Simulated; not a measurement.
# S4Mg2Gd4, a composed functional: a self-consistent calculation at fixed positions

Program: an electronic-structure code (development build), plane waves with its own PAW datasets. The cell is a known structure type with other elements put in, then strained and with its atoms displaced. It was generated, and needn't be a real material.

## Input

Lengths are in Å, energies in eV and positions fractional. Keys for the starting density, mixing and convergence are left out.

```yaml
crystal:
  lattice:
    - [7.348065, 0.034338, -0.023714]
    - [0.034338, 7.348432, -0.155576]
    - [-0.013929, -0.091383, 4.533058]
  atoms:
    - { symbol: S, position: [0.144112, 0.633502, 0.5189] }
    - { symbol: S, position: [0.401537, 0.135068, 0.495858] }
    - { symbol: S, position: [0.894075, 0.403116, 0.508884] }
    - { symbol: S, position: [0.620911, 0.852272, 0.488661] }
    - { symbol: Mg, position: [0.010123, 0.001182, 0.478054] }
    - { symbol: Mg, position: [0.503339, 0.504954, 0.485561] }
    - { symbol: Gd, position: [0.190063, 0.343374, 0.975771] }
    - { symbol: Gd, position: [0.685893, 0.170727, 0.97252] }
    - { symbol: Gd, position: [0.832997, 0.673597, 0.976393] }
    - { symbol: Gd, position: [0.30461, 0.832576, 0.006448] }
kpoints:
  mp_grid: { grid: [3, 3, 4], shift: [0.5, 0.0, 0.5] }
magnetization:
  spin_polarized: false
scf:
  occupations: { method: fermi_dirac, width: 0.1005 }
  lower_state_search: "off"
hamiltonian:
  pseudopotentials: { kind: paw }
  xc: { exchange: rpw86, correlation: none }
basis:
  ecutwfc: 420
```

## Result

- Free energy: -44607.8299 eV per cell, -4460.7830 eV per atom (its zero depends on the PAW datasets)
- Energy extrapolated to zero smearing: -44607.5737 eV per cell
- Valence electrons: 116
- k-points at the start of the run: 18
- Spin: not polarised

Electrons near each atom are the smooth valence density's integral over a sphere (radii in Å: S 1.32, Mg 1.40, Gd 1.40). The spheres may overlap, only waves up to 11 Å⁻¹ are summed, and the values aren't ionic charges.

| Atom | Electrons |
|---|---|
| S 1 | 5.42 |
| S 2 | 5.35 |
| S 3 | 5.37 |
| S 4 | 5.35 |
| Mg 5 | 8.83 |
| Mg 6 | 8.83 |
| Gd 7 | 15.81 |
| Gd 8 | 15.78 |
| Gd 9 | 15.82 |
| Gd 10 | 15.82 |

Long-wave Fourier components of the smooth valence density, as its integral over the cell times exp(-iG·r), in electrons:

| h k l | d, Å | Re | Im |
|---|---|---|---|
| 1 0 0 | 7.348 | 1.47 | -2.07 |
| 0 1 0 | 7.344 | -1.88 | 2.11 |
| 1 1 0 | 5.218 | -2.53 | 3.33 |
| 1 -1 0 | 5.170 | -4.40 | -1.83 |
| 0 0 1 | 4.530 | 20.9 | 4.38 |
| 0 1 -1 | 3.929 | -1.88 | 1.98 |
| 1 0 -1 | 3.866 | 4.33 | -2.02 |
| 1 0 1 | 3.846 | 0.29 | 0.61 |
| 0 1 1 | 3.786 | 2.58 | -2.46 |
| 2 0 0 | 3.674 | -16.2 | -0.33 |
| 0 2 0 | 3.672 | -9.73 | 0.64 |
| 1 1 -1 | 3.479 | -13.2 | 7.68 |
| 1 -1 1 | 3.450 | -18.5 | -2.82 |
| 1 -1 -1 | 3.366 | -18.0 | 1.03 |

This state isn't known to be the ground state.
